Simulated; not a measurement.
# Rh4Si4Nb4, r2SCAN: a self-consistent calculation at fixed positions

Program: an electronic-structure code (development build), plane waves with its own PAW datasets. The cell matches entry 1522283 of the Crystallography Open Database, at 0.985 times its volume per atom.

## Input

Lengths are in Å, energies in eV and positions fractional. Keys for the starting density, mixing and convergence are left out.

```yaml
crystal:
  lattice:
    - [6.344654, 0.0, 0.0]
    - [0.0, 3.724599, 0.0]
    - [0.0, 0.0, 7.247195]
  atoms:
    - { symbol: Rh, position: [0.1456, 0.25, 0.5617] }
    - { symbol: Rh, position: [0.3544, 0.75, 0.0617] }
    - { symbol: Rh, position: [0.6456, 0.25, 0.9383] }
    - { symbol: Rh, position: [0.8544, 0.75, 0.4383] }
    - { symbol: Si, position: [0.7693, 0.25, 0.6284] }
    - { symbol: Si, position: [0.7307, 0.75, 0.1284] }
    - { symbol: Si, position: [0.2693, 0.25, 0.8716] }
    - { symbol: Si, position: [0.2307, 0.75, 0.3716] }
    - { symbol: Nb, position: [0.0257, 0.25, 0.1735] }
    - { symbol: Nb, position: [0.4743, 0.75, 0.6735] }
    - { symbol: Nb, position: [0.5257, 0.25, 0.3265] }
    - { symbol: Nb, position: [0.9743, 0.75, 0.8265] }
kpoints:
  mp_grid: { grid: [3, 5, 3], shift: [0.0, 0.0, 0.5] }
magnetization:
  spin_polarized: false
scf:
  occupations: { method: gaussian, width: 0.1362 }
  lower_state_search: "off"
hamiltonian:
  pseudopotentials: { kind: paw }
  xc: r2scan
basis:
  ecutwfc: 500
```

## Result

- Free energy: -46483.0024 eV per cell, -3873.5835 eV per atom (its zero depends on the PAW datasets)
- Energy extrapolated to zero smearing: -46482.9885 eV per cell
- Valence electrons: 136
- k-points at the start of the run: 12
- Spin: not polarised

Electrons near each atom are the smooth valence density's integral over a sphere (radii in Å: Rh 1.40, Si 1.40, Nb 1.40). The spheres may overlap, only waves up to 11 Å⁻¹ are summed, and the values aren't ionic charges.

| Atom | Electrons |
|---|---|
| Rh 1 | 16.79 |
| Rh 2 | 16.79 |
| Rh 3 | 16.79 |
| Rh 4 | 16.79 |
| Si 5 | 4.19 |
| Si 6 | 4.19 |
| Si 7 | 4.19 |
| Si 8 | 4.19 |
| Nb 9 | 11.36 |
| Nb 10 | 11.36 |
| Nb 11 | 11.36 |
| Nb 12 | 11.36 |

Long-wave Fourier components of the smooth valence density, as its integral over the cell times exp(-iG·r), in electrons:

| h k l | d, Å | Re | Im |
|---|---|---|---|
| 1 0 1 | 4.774 | -14.5 | 0.00 |
| 1 0 -1 | 4.774 | -14.5 | 0.00 |
| 0 0 2 | 3.624 | 16.3 | 0.00 |
| 0 1 1 | 3.313 | -4.93 | 0.00 |
| 0 1 -1 | 3.313 | 4.93 | 0.00 |
| 2 0 0 | 3.172 | 10.7 | 0.00 |
| 1 0 2 | 3.147 | -23.5 | 0.00 |
| 1 0 -2 | 3.147 | 23.5 | 0.00 |
| 1 1 1 | 2.937 | 26.1 | 0.00 |
| 1 1 -1 | 2.937 | 26.1 | 0.00 |
| 1 -1 1 | 2.937 | -26.1 | 0.00 |
| 1 -1 -1 | 2.937 | -26.1 | 0.00 |
| 2 0 1 | 2.906 | 7.26 | 0.00 |
| 2 0 -1 | 2.906 | -7.26 | 0.00 |

This state isn't known to be the ground state.
